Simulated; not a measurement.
# Ga4Ni2Y2, PBEsol: a self-consistent calculation at fixed positions

Program: an electronic-structure code (development build), plane waves with its own PAW datasets. The cell is strained, with displaced atoms. It was generated, and needn't be a real material.

## Input

Lengths are in Å, energies in eV and positions fractional. Keys for the starting density, mixing and convergence are left out.

```yaml
crystal:
  lattice:
    - [4.194732, -0.009576, 0.003317]
    - [2.109014, -5.065197, 0.008923]
    - [-0.005315, 0.009571, -6.820812]
  atoms:
    - { symbol: Ga, position: [0.417729, 0.263166, 0.951103] }
    - { symbol: Ga, position: [0.59801, 0.7441, 0.432137] }
    - { symbol: Ga, position: [0.671243, 0.657588, 0.066931] }
    - { symbol: Ga, position: [0.367483, 0.262257, 0.558312] }
    - { symbol: Ni, position: [0.7771, 0.414997, 0.719986], spin: 2, spin_axis: [0.21773, 0.18218, 0.95885] }
    - { symbol: Ni, position: [0.289197, 0.577994, 0.240484], spin: 2, spin_axis: [-0.98584, -0.031, 0.16481] }
    - { symbol: "Y", position: [0.13983, 0.861013, 0.74926] }
    - { symbol: "Y", position: [0.932897, 0.147336, 0.260732] }
kpoints:
  mp_grid: { grid: [5, 4, 3], shift: [0.5, 0.5, 0.0] }
magnetization:
  noncollinear: true
  spin_orbit: false
scf:
  occupations: { method: fermi_dirac }
hamiltonian:
  pseudopotentials: { kind: paw }
  xc: pbesol
basis:
  ecutwfc: 420
```

## Result

- Free energy: -34177.0611 eV per cell, -4272.1326 eV per atom (its zero depends on the PAW datasets)
- Energy extrapolated to zero smearing: -34176.9967 eV per cell
- Valence electrons: 110
- k-points at the start of the run: 30
- Spin: spinor wavefunctions, with every site's spin moment under 0.01 μB

Electrons near each atom are the smooth valence density's integral over a sphere (radii in Å: Ga 1.40, Ni 1.38, Y 1.40). The spheres may overlap, only waves up to 11 Å⁻¹ are summed, and the values aren't ionic charges.

| Atom | Electrons |
|---|---|
| Ga 1 | 12.09 |
| Ga 2 | 12.28 |
| Ga 3 | 12.30 |
| Ga 4 | 12.18 |
| Ni 5 | 17.71 |
| Ni 6 | 17.93 |
| Y 7 | 8.88 |
| Y 8 | 8.91 |

Long-wave Fourier components of the smooth valence density, as its integral over the cell times exp(-iG·r), in electrons:

| h k l | d, Å | Re | Im |
|---|---|---|---|
| 0 0 1 | 6.821 | -2.60 | -2.18 |
| 0 1 0 | 5.060 | -26.5 | -2.68 |
| 0 1 -1 | 4.069 | -22.3 | -2.27 |
| 0 1 1 | 4.059 | 15.1 | 3.33 |
| 1 1 0 | 3.881 | 6.36 | -7.13 |
| 1 0 0 | 3.869 | -19.8 | 0.10 |
| 0 0 2 | 3.410 | -11.7 | -7.14 |
| 1 1 -1 | 3.377 | -6.91 | 8.23 |
| 1 1 1 | 3.370 | 11.2 | 1.33 |
| 1 0 -1 | 3.366 | 11.1 | -3.37 |
| 1 0 1 | 3.365 | -11.1 | 5.75 |
| 0 1 -2 | 2.832 | 14.8 | -12.2 |
| 0 1 2 | 2.824 | 8.51 | 6.57 |
| 1 2 0 | 2.635 | 11.6 | 7.21 |

This state isn't known to be the ground state.
